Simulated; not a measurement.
# F6NaNbRb2, a composed functional: a self-consistent calculation at fixed positions

Program: an electronic-structure code (development build), plane waves with its own PAW datasets. The cell is a known structure type with other elements put in, at an estimated volume. It was generated, and needn't be a real material.

## Input

Lengths are in Å, energies in eV and positions fractional. Keys for the starting density, mixing and convergence are left out.

```yaml
crystal:
  lattice:
    - [0.0, 4.207994, 4.207994]
    - [4.207994, 0.0, 4.207994]
    - [4.207994, 4.207994, 0.0]
  atoms:
    - { symbol: F, position: [0.77, 0.23, 0.23] }
    - { symbol: F, position: [0.23, 0.77, 0.23] }
    - { symbol: F, position: [0.23, 0.77, 0.77] }
    - { symbol: F, position: [0.77, 0.23, 0.77] }
    - { symbol: F, position: [0.23, 0.23, 0.77] }
    - { symbol: F, position: [0.77, 0.77, 0.23] }
    - { symbol: Na, position: [0.5, 0.5, 0.5] }
    - { symbol: Nb, position: [0.0, 0.0, 0.0] }
    - { symbol: Rb, position: [0.25, 0.25, 0.25] }
    - { symbol: Rb, position: [0.75, 0.75, 0.75] }
kpoints:
  mp_grid: { grid: [4, 4, 4], shift: [0.0, 0.0, 0.0] }
magnetization:
  spin_polarized: false
scf:
  occupations: { method: methfessel_paxton, width: 0.1973 }
  lower_state_search: "off"
hamiltonian:
  pseudopotentials: { kind: paw }
  xc: { exchange: b88, correlation: pbe }
total_charge: -2
basis:
  ecutwfc: 420
```

## Result

- Free energy: -17460.1013 eV per cell, -1746.0101 eV per atom (its zero depends on the PAW datasets)
- Energy extrapolated to zero smearing: -17460.0789 eV per cell
- Valence electrons: 84
- k-points at the start of the run: 8
- Spin: not polarised

Electrons near each atom are the smooth valence density's integral over a sphere (radii in Å: F 0.96, Na 1.40, Nb 1.40, Rb 1.40). The spheres may overlap, only waves up to 11 Å⁻¹ are summed, and the values aren't ionic charges.

| Atom | Electrons |
|---|---|
| F 1 | 6.82 |
| F 2 | 6.82 |
| F 3 | 6.82 |
| F 4 | 6.82 |
| F 5 | 6.82 |
| F 6 | 6.82 |
| Na 7 | 8.58 |
| Nb 8 | 12.96 |
| Rb 9 | 7.58 |
| Rb 10 | 7.58 |

Long-wave Fourier components of the smooth valence density, as its integral over the cell times exp(-iG·r), in electrons:

| h k l | d, Å | Re | Im |
|---|---|---|---|
| 0 0 1 | 4.859 | 7.04 | 0.00 |
| 0 1 0 | 4.859 | 7.04 | 0.00 |
| 1 0 0 | 4.859 | 7.04 | 0.00 |
| 1 1 1 | 4.859 | 7.04 | 0.00 |
| 0 1 1 | 4.208 | 17.9 | 0.00 |
| 1 0 1 | 4.208 | 17.9 | 0.00 |
| 1 1 0 | 4.208 | 17.9 | 0.00 |
| 0 1 -1 | 2.975 | 11.5 | 0.00 |
| 1 0 -1 | 2.975 | 11.5 | 0.00 |
| 1 1 2 | 2.975 | 11.5 | 0.00 |
| 1 -1 0 | 2.975 | 11.5 | 0.00 |
| 1 2 1 | 2.975 | 11.5 | 0.00 |
| 2 1 1 | 2.975 | 11.5 | 0.00 |
| 0 1 2 | 2.538 | -1.61 | 0.00 |

This state isn't known to be the ground state.
